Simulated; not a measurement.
# Sr3As3Na3, r2SCAN: a self-consistent calculation at fixed positions

Program: an electronic-structure code (development build), plane waves with its own PAW datasets. The cell is strained, with displaced atoms. It was generated, and needn't be a real material.

## Input

Lengths are in Å, energies in eV and positions fractional. Keys for the starting density, mixing and convergence are left out.

```yaml
crystal:
  lattice:
    - [3.919334, 6.810105, -0.016119]
    - [-3.821041, 6.753356, -0.047819]
    - [0.018565, -0.021619, 4.502695]
  atoms:
    - { symbol: Sr, position: [0.559938, 0.448365, 0.517416] }
    - { symbol: Sr, position: [0.428413, 0.977639, 0.499195] }
    - { symbol: Sr, position: [0.99311, 0.584075, 0.53902] }
    - { symbol: As, position: [0.004402, 0.964831, 0.481656] }
    - { symbol: As, position: [0.31201, 0.396608, 0.0086] }
    - { symbol: As, position: [0.703102, 0.624248, 0.961326] }
    - { symbol: Na, position: [0.217096, 0.795176, 0.02338] }
    - { symbol: Na, position: [0.768939, 0.985291, 0.998824] }
    - { symbol: Na, position: [0.002924, 0.23697, 0.062634] }
kpoints:
  mp_grid: { grid: [3, 3, 4], shift: [0.0, 0.0, 0.0] }
magnetization:
  spin_polarized: false
scf:
  occupations: { method: fermi_dirac }
  lower_state_search: "off"
hamiltonian:
  pseudopotentials: { kind: paw }
  xc: r2scan
basis:
  ecutwfc: 500
```

## Result

- Free energy: -29732.9606 eV per cell, -3303.6623 eV per atom (its zero depends on the PAW datasets)
- Energy extrapolated to zero smearing: -29732.9604 eV per cell
- Valence electrons: 102
- k-points at the start of the run: 19
- Spin: not polarised

Electrons near each atom are the smooth valence density's integral over a sphere (radii in Å: Sr 1.40, As 1.40, Na 1.40). The spheres may overlap, only waves up to 11 Å⁻¹ are summed, and the values aren't ionic charges.

| Atom | Electrons |
|---|---|
| Sr 1 | 8.05 |
| Sr 2 | 7.98 |
| Sr 3 | 8.11 |
| As 4 | 14.15 |
| As 5 | 14.10 |
| As 6 | 14.20 |
| Na 7 | 8.50 |
| Na 8 | 8.35 |
| Na 9 | 8.37 |

Long-wave Fourier components of the smooth valence density, as the integral over the cell of the density times exp(-iG·r), in electrons:

| h k l | d, Å | Re | Im |
|---|---|---|---|
| 1 1 0 | 6.781 | 6.72 | 2.13 |
| 1 0 0 | 6.765 | 8.77 | -0.18 |
| 0 1 0 | 6.680 | -3.02 | 7.54 |
| 0 0 1 | 4.502 | 14.8 | -0.72 |
| 2 1 0 | 3.929 | 21.5 | -5.06 |
| 1 2 0 | 3.879 | 19.5 | 3.40 |
| 1 -1 0 | 3.870 | 21.9 | -0.52 |
| 1 1 -1 | 3.768 | -7.73 | 4.22 |
| 0 1 -1 | 3.754 | -9.84 | 2.58 |
| 1 0 1 | 3.752 | -10.1 | -3.42 |
| 1 0 -1 | 3.744 | -0.62 | 4.67 |
| 1 1 1 | 3.734 | -8.00 | -4.37 |
| 0 1 1 | 3.713 | -18.4 | -7.62 |
| 2 2 0 | 3.390 | -2.24 | 6.10 |

This state isn't known to be the ground state.
